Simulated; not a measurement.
# CsYbAg5Se2, PBE: a self-consistent calculation at fixed positions

Program: an electronic-structure code (development build), plane waves with its own PAW datasets. The cell is a known structure type with other elements put in, at an estimated volume. It was generated, and needn't be a real material.

## Input

Lengths are in Å, energies in eV and positions fractional. Keys for the starting density, mixing and convergence are left out.

```yaml
crystal:
  lattice:
    - [4.32133562, 0.0, 0.0]
    - [0.0, 4.32133562, 0.0]
    - [0.0, 0.0, 11.26250655]
  atoms:
    - { symbol: Cs, position: [0.5, 0.5, 0.5] }
    - { symbol: Yb, position: [0.5, 0.5, 0.0] }
    - { symbol: Ag, position: [0.0, 0.0, 0.0] }
    - { symbol: Ag, position: [0.0, 0.5, 0.19644] }
    - { symbol: Ag, position: [0.5, 0.0, 0.19644] }
    - { symbol: Ag, position: [0.0, 0.5, 0.80356] }
    - { symbol: Ag, position: [0.5, 0.0, 0.80356] }
    - { symbol: Se, position: [0.0, 0.0, 0.31865] }
    - { symbol: Se, position: [0.0, 0.0, 0.68135] }
kpoints:
  mp_grid: { grid: [4, 4, 2], shift: [0.5, 0.5, 0.5] }
magnetization:
  spin_polarized: true
scf:
  occupations: { method: fermi_dirac }
hamiltonian:
  pseudopotentials: { kind: paw }
  xc: pbe
basis:
  ecutwfc: 420
```

## Result

- Free energy: -68359.1937 eV per cell, -7595.4660 eV per atom (its zero depends on the PAW datasets)
- Energy extrapolated to zero smearing: -68359.0846 eV per cell
- Valence electrons: 160
- k-points at the start of the run: 3
- Spin: collinear, with every site's spin moment under 0.01 μB

Electrons near each atom are the smooth valence density's integral over a sphere (radii in Å: Cs 1.40, Yb 1.40, Ag 1.40, Se 1.40). The spheres may overlap, only waves up to 11 Å⁻¹ are summed, and the values aren't ionic charges.

| Atom | Electrons |
|---|---|
| Cs 1 | 6.71 |
| Yb 2 | 22.05 |
| Ag 3 | 18.07 |
| Ag 4 | 18.13 |
| Ag 5 | 18.13 |
| Ag 6 | 18.13 |
| Ag 7 | 18.13 |
| Se 8 | 15.13 |
| Se 9 | 15.13 |

Long-wave Fourier components of the smooth valence density, as its integral over the cell times exp(-iG·r), in electrons:

| h k l | d, Å | Re | Im |
|---|---|---|---|
| 0 0 1 | 11.262 | 44.7 | 0.00 |
| 0 0 2 | 5.631 | -26.5 | 0.00 |
| 0 1 0 | 4.321 | 17.2 | 0.00 |
| 1 0 0 | 4.321 | 17.2 | 0.00 |
| 0 1 1 | 4.035 | -9.94 | 0.00 |
| 0 1 -1 | 4.035 | -9.94 | 0.00 |
| 1 0 1 | 4.035 | -9.94 | 0.00 |
| 1 0 -1 | 4.035 | -9.94 | 0.00 |
| 0 0 3 | 3.754 | 3.44 | 0.00 |
| 0 1 2 | 3.428 | -22.9 | 0.00 |
| 0 1 -2 | 3.428 | -22.9 | 0.00 |
| 1 0 2 | 3.428 | -22.9 | 0.00 |
| 1 0 -2 | 3.428 | -22.9 | 0.00 |
| 1 1 0 | 3.056 | 3.34 | 0.00 |

This state isn't known to be the ground state.
